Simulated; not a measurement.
# CuSe, PBE +U: a self-consistent calculation at fixed positions

Program: an electronic-structure code (development build), plane waves with its own PAW datasets. The cell is a known structure type with other elements put in, at an estimated volume. It was generated, and needn't be a real material.

## Input

Lengths are in Å, energies in eV and positions fractional. Keys for the starting density, mixing and convergence are left out.

```yaml
crystal:
  lattice:
    - [0.0, 2.80320879, 2.80320879]
    - [2.80320879, 0.0, 2.80320879]
    - [2.80320879, 2.80320879, 0.0]
  atoms:
    - { symbol: Cu, position: [0.0, 0.0, 0.0], spin: 1.0 }
    - { symbol: Se, position: [0.25, 0.25, 0.25] }
kpoints:
  mp_grid: { grid: [6, 6, 6], shift: [0.0, 0.0, 0.0] }
magnetization:
  spin_polarized: true
scf:
  occupations: { method: fermi_dirac }
hamiltonian:
  pseudopotentials: { kind: paw }
  xc: pbe
  hubbard:
    projectors: all-electron-ortho-atomic
    sites: [{ species: Cu, l: d, u_eff: 6.78 }]
basis:
  ecutwfc: 420
```

## Result

- Free energy: -12093.6230 eV per cell, -6046.8115 eV per atom (its zero depends on the PAW datasets)
- Energy extrapolated to zero smearing: -12093.5947 eV per cell
- Valence electrons: 35
- k-points at the start of the run: 16
- Spin: collinear, with every site's spin moment under 0.01 μB

Electrons near each atom are the smooth valence density's integral over a sphere (radii in Å: Cu 1.40, Se 1.40). The spheres may overlap, only waves up to 11 Å⁻¹ are summed, and the values aren't ionic charges.

| Atom | Electrons |
|---|---|
| Cu 1 | 18.56 |
| Se 2 | 14.95 |

Eigenvalues of the Hubbard occupation matrices (spin up; spin down):

- Cu 1 3d: 0.97 0.97 0.97 0.99 0.99; 0.97 0.97 0.97 0.99 0.99

Long-wave Fourier components of the smooth valence density, as the integral over the cell of the density times exp(-iG·r), in electrons:

| h k l | d, Å | Re | Im |
|---|---|---|---|
| 0 1 0 | 3.237 | 15.0 | -11.3 |
| 1 0 0 | 3.237 | 15.0 | -11.3 |
| 0 0 1 | 3.237 | 15.0 | -11.3 |
| 1 1 1 | 3.237 | 15.0 | 11.3 |
| 0 1 1 | 2.803 | 3.78 | 0.00 |
| 1 0 1 | 2.803 | 3.78 | 0.00 |
| 1 1 0 | 2.803 | 3.78 | 0.00 |
| 0 1 -1 | 1.982 | 19.1 | 0.00 |
| 1 0 -1 | 1.982 | 19.1 | 0.00 |
| 1 1 2 | 1.982 | 19.1 | 0.00 |
| 1 2 1 | 1.982 | 19.1 | 0.00 |
| 1 -1 0 | 1.982 | 19.1 | 0.00 |
| 2 1 1 | 1.982 | 19.1 | 0.00 |
| 0 1 2 | 1.690 | 9.82 | 6.48 |

This state isn't known to be the ground state.
